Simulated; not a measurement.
# Pt2Co2F12, PBE +U: a self-consistent calculation at fixed positions

Program: an electronic-structure code (development build), plane waves with its own PAW datasets. The cell matches entry 1536613 of the Crystallography Open Database, at 0.985 times its volume per atom.

## Input

Lengths are in Å, energies in eV and positions fractional. Keys for the starting density, mixing and convergence are left out.

```yaml
crystal:
  lattice:
    - [4.97499342, 2.8723224, 9.16061458]
    - [-2.48749671, 1.4361612, 4.58030729]
    - [0.0, -2.87231245, 4.58030729]
  atoms:
    - { symbol: Pt, position: [0.0, 0.0, 0.0] }
    - { symbol: Pt, position: [0.5, 0.0, 0.0] }
    - { symbol: Co, position: [0.25, 0.5, 0.5], spin: 3.0 }
    - { symbol: Co, position: [0.75, 0.5, 0.5], spin: -3.0 }
    - { symbol: F, position: [0.118, 0.64, 0.875] }
    - { symbol: F, position: [0.618, 0.64, 0.875] }
    - { symbol: F, position: [0.4375, 0.236, 0.64] }
    - { symbol: F, position: [0.9375, 0.236, 0.64] }
    - { symbol: F, position: [0.32, 0.875, 0.236] }
    - { symbol: F, position: [0.82, 0.875, 0.236] }
    - { symbol: F, position: [0.382, 0.36, 0.125] }
    - { symbol: F, position: [0.882, 0.36, 0.125] }
    - { symbol: F, position: [0.0625, 0.764, 0.36] }
    - { symbol: F, position: [0.5625, 0.764, 0.36] }
    - { symbol: F, position: [0.18, 0.125, 0.764] }
    - { symbol: F, position: [0.68, 0.125, 0.764] }
kpoints:
  mp_grid: { grid: [3, 5, 5], shift: [0.5, 0.0, 0.0] }
magnetization:
  spin_polarized: true
scf:
  occupations: { method: fermi_dirac, width: 0.0166 }
hamiltonian:
  pseudopotentials: { kind: paw }
  xc: pbe
  hubbard:
    projectors: all-electron-ortho-atomic
    sites: [{ species: Co, l: d, u_eff: 4.54 }]
basis:
  ecutwfc: 420
```

## Result

- Free energy: -44986.7058 eV per cell, -2811.6691 eV per atom (its zero depends on the PAW datasets)
- Energy extrapolated to zero smearing: -44986.7058 eV per cell
- Valence electrons: 154
- k-points at the start of the run: 38
- Spin: collinear
- Total spin moment of the cell: about 0.0 μB

Electrons near each atom are the smooth valence density's integral over a sphere (radii in Å: Pt 1.40, Co 1.39, F 0.96). The spheres may overlap, only waves up to 11 Å⁻¹ are summed, and the values aren't ionic charges. The spin moments are the program's own, from other spheres that don't overlap.

| Atom | Electrons | Spin moment, μB |
|---|---|---|
| Pt 1 | 18.17 | 0.00 |
| Pt 2 | 18.17 | 0.00 |
| Co 3 | 16.72 | 2.58 |
| Co 4 | 16.72 | -2.58 |
| F 5 | 6.79 | 0.02 |
| F 6 | 6.79 | -0.02 |
| F 7 | 6.79 | 0.02 |
| F 8 | 6.79 | -0.02 |
| F 9 | 6.79 | 0.02 |
| F 10 | 6.79 | -0.02 |
| F 11 | 6.79 | 0.02 |
| F 12 | 6.79 | -0.02 |
| F 13 | 6.79 | 0.02 |
| F 14 | 6.79 | -0.02 |
| F 15 | 6.79 | 0.02 |
| F 16 | 6.79 | -0.02 |

Long-wave Fourier components of the smooth valence density, as its integral over the cell times exp(-iG·r), in electrons:

| h k l | d, Å | Re | Im |
|---|---|---|---|
| 2 1 1 | 4.580 | -0.61 | 0.00 |
| 0 0 1 | 4.111 | 2.25 | 0.00 |
| 0 1 0 | 4.111 | 2.25 | 0.00 |
| 2 0 0 | 4.111 | 2.25 | 0.00 |
| 2 1 0 | 3.650 | 62.6 | 0.00 |
| 0 1 1 | 3.650 | 62.6 | 0.00 |
| 2 0 1 | 3.650 | 62.6 | 0.00 |
| 2 2 1 | 2.686 | 32.7 | 0.00 |
| 4 1 1 | 2.686 | 32.7 | 0.00 |
| 2 1 2 | 2.686 | 32.7 | 0.00 |
| 0 1 -1 | 2.487 | 13.3 | 0.00 |
| 2 0 -1 | 2.487 | 13.3 | 0.00 |
| 2 -1 0 | 2.487 | 13.3 | 0.00 |
| 4 2 1 | 2.317 | -8.18 | 0.00 |

This state isn't known to be the ground state.
